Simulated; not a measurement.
# Ni4P8, a composed functional +U: a self-consistent calculation at fixed positions

Program: an electronic-structure code (development build), plane waves with its own PAW datasets. The cell is a known structure type with other elements put in, then strained and with its atoms displaced. It was generated, and needn't be a real material.

## Input

Lengths are in Å, energies in eV and positions fractional. Keys for the starting density, mixing and convergence are left out.

```yaml
crystal:
  lattice:
    - [5.625115, -0.020001, -0.033663]
    - [-0.020057, 5.714318, 0.043313]
    - [-2.285151, 0.048395, 5.339427]
  atoms:
    - { symbol: Ni, position: [0.333955, 0.989242, 0.314785] }
    - { symbol: Ni, position: [0.673889, 0.540854, 0.16324] }
    - { symbol: Ni, position: [0.714782, 0.959901, 0.72813] }
    - { symbol: Ni, position: [0.27641, 0.490132, 0.792447] }
    - { symbol: P, position: [0.337465, 0.402735, 0.174242] }
    - { symbol: P, position: [0.668548, 0.85146, 0.312836] }
    - { symbol: P, position: [0.699375, 0.663569, 0.889463] }
    - { symbol: P, position: [0.302639, 0.134717, 0.650929] }
    - { symbol: P, position: [0.100376, 0.607562, 0.344938] }
    - { symbol: P, position: [0.847483, 0.135499, 0.123168] }
    - { symbol: P, position: [0.791993, 0.334357, 0.609809] }
    - { symbol: P, position: [0.141215, 0.914682, 0.836106] }
kpoints:
  mp_grid: { grid: [4, 3, 4], shift: [0.0, 0.5, 0.5] }
magnetization:
  spin_polarized: false
scf:
  occupations: { method: cold, width: 0.0205 }
  lower_state_search: "off"
hamiltonian:
  pseudopotentials: { kind: paw }
  xc: { exchange: r2scan, correlation: pbe }
  hubbard:
    projectors: all-electron-ortho-atomic
    sites: [{ species: Ni, l: d, u_eff: 4.0 }]
basis:
  ecutwfc: 500
```

## Result

- Free energy: -29441.9589 eV per cell, -2453.4966 eV per atom (its zero depends on the PAW datasets)
- Energy extrapolated to zero smearing: -29441.9586 eV per cell
- Valence electrons: 112
- k-points at the start of the run: 24
- Spin: not polarised

Electrons near each atom are the smooth valence density's integral over a sphere (radii in Å: Ni 1.38, P 1.39). The spheres may overlap, only waves up to 11 Å⁻¹ are summed, and the values aren't ionic charges.

| Atom | Electrons |
|---|---|
| Ni 1 | 18.14 |
| Ni 2 | 19.27 |
| Ni 3 | 18.63 |
| Ni 4 | 18.06 |
| P 5 | 4.92 |
| P 6 | 5.20 |
| P 7 | 6.06 |
| P 8 | 4.94 |
| P 9 | 4.59 |
| P 10 | 4.36 |
| P 11 | 4.29 |
| P 12 | 4.72 |

Eigenvalues of the Hubbard occupation matrices (for one spin):

- Ni 1 3d: 0.77 0.83 0.91 0.96 0.97
- Ni 2 3d: 0.81 0.85 0.91 0.93 0.96
- Ni 3 3d: 0.77 0.82 0.94 0.94 0.95
- Ni 4 3d: 0.75 0.81 0.94 0.96 0.97

Long-wave Fourier components of the smooth valence density, as its integral over the cell times exp(-iG·r), in electrons:

| h k l | d, Å | Re | Im |
|---|---|---|---|
| 0 1 0 | 5.714 | 0.61 | 7.91 |
| 0 0 1 | 5.325 | 4.63 | 1.64 |
| 1 0 0 | 5.158 | -19.7 | 1.65 |
| 1 0 -1 | 4.778 | -1.26 | -0.36 |
| 0 1 1 | 3.925 | -16.2 | 3.50 |
| 0 1 -1 | 3.867 | -21.0 | 1.14 |
| 1 -1 0 | 3.830 | 7.47 | 5.78 |
| 1 1 0 | 3.828 | -9.38 | 0.16 |
| 1 -1 -1 | 3.691 | 54.3 | -1.31 |
| 1 1 -1 | 3.640 | 52.0 | 0.29 |
| 1 0 1 | 3.133 | -0.90 | 13.2 |
| 1 0 -2 | 2.880 | -16.4 | 1.88 |
| 0 2 0 | 2.857 | 49.0 | 3.07 |
| 2 0 -1 | 2.800 | -6.24 | 4.98 |

This state isn't known to be the ground state.
